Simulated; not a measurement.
# Ru2V4, PBE: a self-consistent calculation at fixed positions

Program: an electronic-structure code (development build), plane waves with its own PAW datasets. The cell is a known structure type with other elements put in, then strained and with its atoms displaced. It was generated, and needn't be a real material.

## Input

Lengths are in Å, energies in eV and positions fractional. Keys for the starting density, mixing and convergence are left out.

```yaml
crystal:
  lattice:
    - [-0.012561, 3.502612, 3.453774]
    - [3.424666, 0.049535, 3.391677]
    - [3.466227, 3.482076, 0.007975]
  atoms:
    - { symbol: Ru, position: [0.992666, 0.010745, 0.00365] }
    - { symbol: Ru, position: [0.246228, 0.256313, 0.256066] }
    - { symbol: V, position: [0.616465, 0.628867, 0.632864] }
    - { symbol: V, position: [0.125286, 0.619544, 0.611726] }
    - { symbol: V, position: [0.632467, 0.634175, 0.108768] }
    - { symbol: V, position: [0.63059, 0.122657, 0.620977] }
kpoints:
  mp_grid: { grid: [5, 5, 5], shift: [0.0, 0.5, 0.5] }
magnetization:
  spin_polarized: false
scf:
  occupations: { method: fermi_dirac }
  lower_state_search: "off"
hamiltonian:
  pseudopotentials: { kind: paw }
  xc: pbe
basis:
  ecutwfc: 420
```

## Result

- Free energy: -23406.9852 eV per cell, -3901.1642 eV per atom (its zero depends on the PAW datasets)
- Energy extrapolated to zero smearing: -23406.8289 eV per cell
- Valence electrons: 84
- k-points at the start of the run: 63
- Spin: not polarised

Electrons near each atom are the smooth valence density's integral over a sphere (radii in Å: Ru 1.40, V 1.40). The spheres may overlap, only waves up to 11 Å⁻¹ are summed, and the values aren't ionic charges.

| Atom | Electrons |
|---|---|
| Ru 1 | 15.06 |
| Ru 2 | 15.05 |
| V 3 | 12.75 |
| V 4 | 12.74 |
| V 5 | 12.76 |
| V 6 | 12.80 |

Long-wave Fourier components of the smooth valence density, as its integral over the cell times exp(-iG·r), in electrons:

| h k l | d, Å | Re | Im |
|---|---|---|---|
| 1 0 0 | 4.016 | -1.71 | 2.92 |
| 1 1 1 | 3.996 | -0.53 | -3.67 |
| 0 0 1 | 3.984 | -2.35 | 2.23 |
| 0 1 0 | 3.920 | -2.22 | 1.82 |
| 1 0 1 | 3.467 | -1.33 | 0.36 |
| 0 1 1 | 3.451 | -0.40 | -0.06 |
| 1 1 0 | 3.418 | -0.81 | -0.01 |
| 2 1 1 | 2.459 | 15.6 | -1.83 |
| 1 1 2 | 2.457 | 15.4 | 0.16 |
| 1 0 -1 | 2.448 | 15.5 | 2.96 |
| 1 -1 0 | 2.436 | 15.3 | 2.58 |
| 1 2 1 | 2.409 | 15.0 | -0.76 |
| 0 1 -1 | 2.409 | 15.2 | 0.66 |
| 2 1 2 | 2.101 | 15.1 | -13.6 |

This state isn't known to be the ground state.
